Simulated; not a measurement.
# Br6TeK2, PBE: a self-consistent calculation at fixed positions

Program: an electronic-structure code (development build), plane waves with its own PAW datasets. The cell is disordered. It was generated, and needn't be a real material.

## Input

Lengths are in Å, energies in eV and positions fractional. Keys for the starting density, mixing and convergence are left out.

```yaml
crystal:
  lattice:
    - [7.221794, 0.550086, -1.04867]
    - [-1.029488, 6.883504, -0.439658]
    - [-1.426722, -0.942013, 6.775925]
  atoms:
    - { symbol: Br, position: [0.709649, 0.949959, 0.626674] }
    - { symbol: Br, position: [0.011682, 0.355419, 0.425454] }
    - { symbol: Br, position: [0.594625, 0.254723, 0.867171] }
    - { symbol: Br, position: [0.70627, 0.539773, 0.509005] }
    - { symbol: Br, position: [0.346256, 0.666159, 0.553255] }
    - { symbol: Br, position: [0.317043, 0.12974, 0.448855] }
    - { symbol: Te, position: [0.601046, 0.126934, 0.245187] }
    - { symbol: K, position: [0.163409, 0.337736, 0.973413] }
    - { symbol: K, position: [0.803184, 0.729425, 0.065565] }
kpoints:
  mp_grid: { grid: [3, 3, 3], shift: [0.0, 0.0, 0.0] }
magnetization:
  spin_polarized: false
scf:
  occupations: { method: fermi_dirac }
  lower_state_search: "off"
hamiltonian:
  pseudopotentials: { kind: paw }
  xc: pbe
basis:
  ecutwfc: 420
```

## Result

- Free energy: -26757.6618 eV per cell, -2973.0735 eV per atom (its zero depends on the PAW datasets)
- Energy extrapolated to zero smearing: -26757.5654 eV per cell
- Valence electrons: 76
- k-points at the start of the run: 14
- Spin: not polarised

Electrons near each atom are the smooth valence density's integral over a sphere (radii in Å: Br 1.40, Te 1.40, K 1.40). The spheres may overlap, only waves up to 11 Å⁻¹ are summed, and the values aren't ionic charges.

| Atom | Electrons |
|---|---|
| Br 1 | 6.01 |
| Br 2 | 5.94 |
| Br 3 | 6.02 |
| Br 4 | 5.96 |
| Br 5 | 5.97 |
| Br 6 | 6.02 |
| Te 7 | 13.87 |
| K 8 | 7.77 |
| K 9 | 7.79 |

Long-wave Fourier components of the smooth valence density, as its integral over the cell times exp(-iG·r), in electrons:

| h k l | d, Å | Re | Im |
|---|---|---|---|
| 0 1 0 | 6.821 | 2.06 | -15.5 |
| 1 0 0 | 6.796 | -12.9 | 13.1 |
| 0 0 1 | 6.414 | -7.51 | -9.38 |
| 1 0 -1 | 5.857 | 0.02 | -0.15 |
| 0 1 -1 | 5.220 | 6.77 | 3.84 |
| 1 -1 0 | 5.161 | -6.22 | 1.50 |
| 1 1 -1 | 4.606 | -11.6 | 3.20 |
| 1 1 0 | 4.529 | -17.1 | 11.1 |
| 1 -1 -1 | 4.298 | 11.3 | -10.5 |
| 0 1 1 | 4.268 | -7.59 | -8.86 |
| 1 0 1 | 3.991 | 9.07 | 5.85 |
| 1 -1 1 | 3.791 | 0.97 | 6.07 |
| 2 0 -1 | 3.597 | 4.63 | -2.25 |
| 1 0 -2 | 3.425 | 2.97 | -10.1 |

This state isn't known to be the ground state.
